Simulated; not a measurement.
# S2Si2Zr2, a composed functional: a self-consistent calculation at fixed positions

Program: an electronic-structure code (development build), plane waves with its own PAW datasets. The cell is strained, with displaced atoms. It was generated, and needn't be a real material.

## Input

Lengths are in Å, energies in eV and positions fractional. Keys for the starting density, mixing and convergence are left out.

```yaml
crystal:
  lattice:
    - [3.66652, -0.054186, 0.014813]
    - [-0.054186, 3.616071, -0.041776]
    - [0.033668, -0.094952, 8.417277]
  atoms:
    - { symbol: S, position: [0.987762, 0.502046, 0.620922] }
    - { symbol: S, position: [0.51111, 0.991856, 0.369612] }
    - { symbol: Si, position: [0.015049, 0.977523, 0.005027] }
    - { symbol: Si, position: [0.492964, 0.493824, 0.989592] }
    - { symbol: Zr, position: [0.004287, 0.525497, 0.280193] }
    - { symbol: Zr, position: [0.507673, 0.993172, 0.720609] }
kpoints:
  mp_grid: { grid: [5, 5, 2], shift: [0.5, 0.5, 0.0] }
magnetization:
  spin_polarized: false
scf:
  occupations: { method: gaussian, width: 0.038 }
  lower_state_search: "off"
hamiltonian:
  pseudopotentials: { kind: paw }
  xc: { exchange: r2scan, correlation: pbesol }
basis:
  ecutwfc: 500
```

## Result

- Free energy: -11511.5888 eV per cell, -1918.5981 eV per atom (its zero depends on the PAW datasets)
- Energy extrapolated to zero smearing: -11511.5882 eV per cell
- Valence electrons: 44
- k-points at the start of the run: 26
- Spin: not polarised

Electrons near each atom are the smooth valence density's integral over a sphere (radii in Å: S 1.32, Si 1.40, Zr 1.40). The spheres may overlap, only waves up to 11 Å⁻¹ are summed, and the values aren't ionic charges.

| Atom | Electrons |
|---|---|
| S 1 | 5.50 |
| S 2 | 5.52 |
| Si 3 | 3.41 |
| Si 4 | 3.42 |
| Zr 5 | 9.89 |
| Zr 6 | 9.87 |

Long-wave Fourier components of the smooth valence density, as its integral over the cell times exp(-iG·r), in electrons:

| h k l | d, Å | Re | Im |
|---|---|---|---|
| 0 0 1 | 8.415 | -4.75 | -0.10 |
| 0 0 2 | 4.208 | -10.8 | 0.22 |
| 1 0 0 | 3.665 | -0.01 | 0.44 |
| 0 1 0 | 3.614 | 0.07 | 1.87 |
| 1 0 1 | 3.370 | -0.68 | -9.26 |
| 1 0 -1 | 3.351 | 0.33 | 8.07 |
| 0 1 -1 | 3.349 | -0.73 | -8.48 |
| 0 1 1 | 3.294 | 1.00 | 7.87 |
| 0 0 3 | 2.805 | 10.5 | 0.34 |
| 1 0 2 | 2.774 | 0.46 | -1.25 |
| 0 1 -2 | 2.773 | -0.06 | -1.62 |
| 1 0 -2 | 2.753 | 0.12 | 0.72 |
| 0 1 2 | 2.712 | -0.65 | -0.33 |
| 1 -1 0 | 2.612 | -12.5 | -0.30 |

This state isn't known to be the ground state.
